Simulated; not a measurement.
# Tl4Se6, a composed functional: a self-consistent calculation at fixed positions

Program: an electronic-structure code (development build), plane waves with its own PAW datasets. The cell is a known structure type with other elements put in, then strained and with its atoms displaced. It was generated, and needn't be a real material.

## Input

Lengths are in Å, energies in eV and positions fractional. Keys for the starting density, mixing and convergence are left out.

```yaml
crystal:
  lattice:
    - [-0.038828, 6.175019, -0.066829]
    - [3.104154, -3.165892, 5.379971]
    - [5.148127, 0.026787, -5.394437]
  atoms:
    - { symbol: Tl, position: [0.437876, 0.159267, 0.126838] }
    - { symbol: Tl, position: [0.714226, 0.166092, 0.63176] }
    - { symbol: Tl, position: [0.825736, 0.962477, 0.974618] }
    - { symbol: Tl, position: [0.153327, 0.005274, 0.50648] }
    - { symbol: Se, position: [0.089104, 0.429842, 0.466839] }
    - { symbol: Se, position: [0.330027, 0.416245, 0.966154] }
    - { symbol: Se, position: [0.514836, 0.789136, 0.298702] }
    - { symbol: Se, position: [0.282562, 0.793441, 0.802499] }
    - { symbol: Se, position: [0.928097, 0.568795, 0.075172] }
    - { symbol: Se, position: [0.653391, 0.555884, 0.575134] }
kpoints:
  mp_grid: { grid: [2, 2, 2], shift: [0, 0, 0] }
magnetization:
  spin_polarized: false
scf:
  occupations: { method: fermi_dirac, width: 0.0498 }
hamiltonian:
  pseudopotentials: { kind: paw }
  xc: { preset: r2scan0, exx: 0.147 }
basis:
  ecutwfc: 500
```

## Result

The hybrid ran on the mesh above. Its free energy and density were then corrected to a 4×3×3 mesh, by adding the change that an r2SCAN run showed between the two meshes.

- Free energy: -78691.3294 eV per cell, -7869.1329 eV per atom (its zero depends on the PAW datasets)
- Valence electrons: 148
- k-points at the start of the run: 8
- Spin: not polarised

Electrons near each atom are the smooth valence density's integral over a sphere (radii in Å: Tl 1.40, Se 1.40). The spheres may overlap, only waves up to 11 Å⁻¹ are summed, and the values aren't ionic charges.

| Atom | Electrons |
|---|---|
| Tl 1 | 11.21 |
| Tl 2 | 11.21 |
| Tl 3 | 11.18 |
| Tl 4 | 11.18 |
| Se 5 | 14.71 |
| Se 6 | 14.74 |
| Se 7 | 14.73 |
| Se 8 | 14.77 |
| Se 9 | 14.67 |
| Se 10 | 14.70 |

Long-wave Fourier components of the smooth valence density, as its integral over the cell times exp(-iG·r), in electrons:

| h k l | d, Å | Re | Im |
|---|---|---|---|
| 0 0 1 | 7.155 | 0.44 | 2.45 |
| 0 1 0 | 5.921 | -12.0 | 9.17 |
| 1 -1 0 | 5.529 | -7.87 | 5.34 |
| 1 0 0 | 5.421 | -8.30 | -7.52 |
| 0 1 -1 | 5.363 | 0.21 | 0.82 |
| 1 -1 1 | 4.683 | 6.08 | -6.71 |
| 1 0 -1 | 4.617 | -4.24 | -9.37 |
| 1 -1 -1 | 4.121 | -1.07 | -2.46 |
| 1 0 1 | 4.075 | -0.44 | -3.28 |
| 0 1 1 | 4.038 | 1.87 | 4.20 |
| 0 0 2 | 3.578 | 31.5 | -9.59 |
| 0 1 -2 | 3.534 | -5.93 | -27.4 |
| 1 -2 1 | 3.371 | -0.49 | 0.77 |
| 1 -2 0 | 3.363 | -0.71 | 6.14 |

This state isn't known to be the ground state.
